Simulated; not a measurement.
# S4Na2Ti2, PBE with spin-orbit coupling: a self-consistent calculation at fixed positions

Program: an electronic-structure code (development build), plane waves with its own PAW datasets. The cell is a known structure type with other elements put in, at an estimated volume. It was generated, and needn't be a real material.

## Input

Lengths are in Å, energies in eV and positions fractional. Keys for the starting density, mixing and convergence are left out.

```yaml
crystal:
  lattice:
    - [0.0, 0.0, 5.4779579]
    - [6.34022885, 0.0, 0.0]
    - [3.17011442, 5.49317501, -2.73897895]
  atoms:
    - { symbol: S, position: [0.865, 0.085, 0.23] }
    - { symbol: S, position: [0.635, 0.915, 0.77] }
    - { symbol: S, position: [0.135, 0.315, 0.77] }
    - { symbol: S, position: [0.365, 0.685, 0.23] }
    - { symbol: Na, position: [0.28, 0.72, 0.56] }
    - { symbol: Na, position: [0.72, 0.28, 0.44] }
    - { symbol: Ti, position: [0.0, 0.0, 0.0], spin: 1, spin_axis: [0.0, 0.0, 1.0] }
    - { symbol: Ti, position: [0.5, 0.0, 0.0], spin: 1, spin_axis: [0.0, 0.0, 1.0] }
kpoints:
  mp_grid: { grid: [4, 4, 4], shift: [0.0, 0.0, 0.5] }
magnetization:
  noncollinear: true
  spin_orbit: true
scf:
  occupations: { method: fermi_dirac }
hamiltonian:
  pseudopotentials: { kind: paw_fr }
  xc: pbe
basis:
  ecutwfc: 420
```

## Result

- Free energy: -11589.3505 eV per cell, -1448.6688 eV per atom (its zero depends on the PAW datasets)
- Energy extrapolated to zero smearing: -11589.2834 eV per cell
- Valence electrons: 66
- k-points at the start of the run: 64 (the crystal's symmetry wasn't imposed)
- Spin: spinor wavefunctions
- Total spin moment of the cell: about (0.0, 0.0, 0.4) μB

Electrons near each atom are the smooth valence density's integral over a sphere (radii in Å: S 1.32, Na 1.40, Ti 1.40). The spheres may overlap, only waves up to 11 Å⁻¹ are summed, and the values aren't ionic charges. The spin moments are the program's own, under a smooth weight round each atom that overlaps its neighbours', so an atom can show some of a neighbour's spin and they needn't add up to the total.

| Atom | Electrons | Spin moment (x, y, z), μB |
|---|---|---|
| S 1 | 5.54 | 0.00, 0.00, 0.00 |
| S 2 | 5.54 | 0.00, 0.00, 0.00 |
| S 3 | 5.54 | 0.00, 0.00, 0.00 |
| S 4 | 5.54 | 0.00, 0.00, 0.00 |
| Na 5 | 8.43 | 0.00, 0.00, 0.00 |
| Na 6 | 8.43 | 0.00, 0.00, 0.00 |
| Ti 7 | 11.53 | 0.00, 0.00, 0.15 |
| Ti 8 | 11.51 | 0.00, 0.00, 0.14 |

Long-wave Fourier components of the smooth valence density, as its integral over the cell times exp(-iG·r), in electrons:

| h k l | d, Å | Re | Im |
|---|---|---|---|
| 0 0 1 | 5.493 | 7.73 | 0.00 |
| 0 1 0 | 5.491 | 21.6 | 0.00 |
| 0 1 1 | 5.491 | 21.6 | 0.00 |
| 1 0 0 | 4.902 | -2.84 | 0.00 |
| 1 0 -1 | 4.902 | -2.84 | 0.00 |
| 1 1 0 | 4.145 | 14.8 | 0.00 |
| 1 -1 -1 | 4.145 | 14.8 | 0.00 |
| 1 1 -1 | 3.309 | -12.8 | 11.8 |
| 1 -1 0 | 3.309 | -12.8 | 11.8 |
| 1 1 1 | 3.309 | -12.8 | -11.8 |
| 1 -1 -2 | 3.309 | -12.8 | -11.8 |
| 0 1 -1 | 3.171 | 20.4 | 0.00 |
| 0 1 2 | 3.171 | 20.4 | 0.00 |
| 0 2 1 | 3.170 | 19.6 | 0.00 |

This state isn't known to be the ground state.
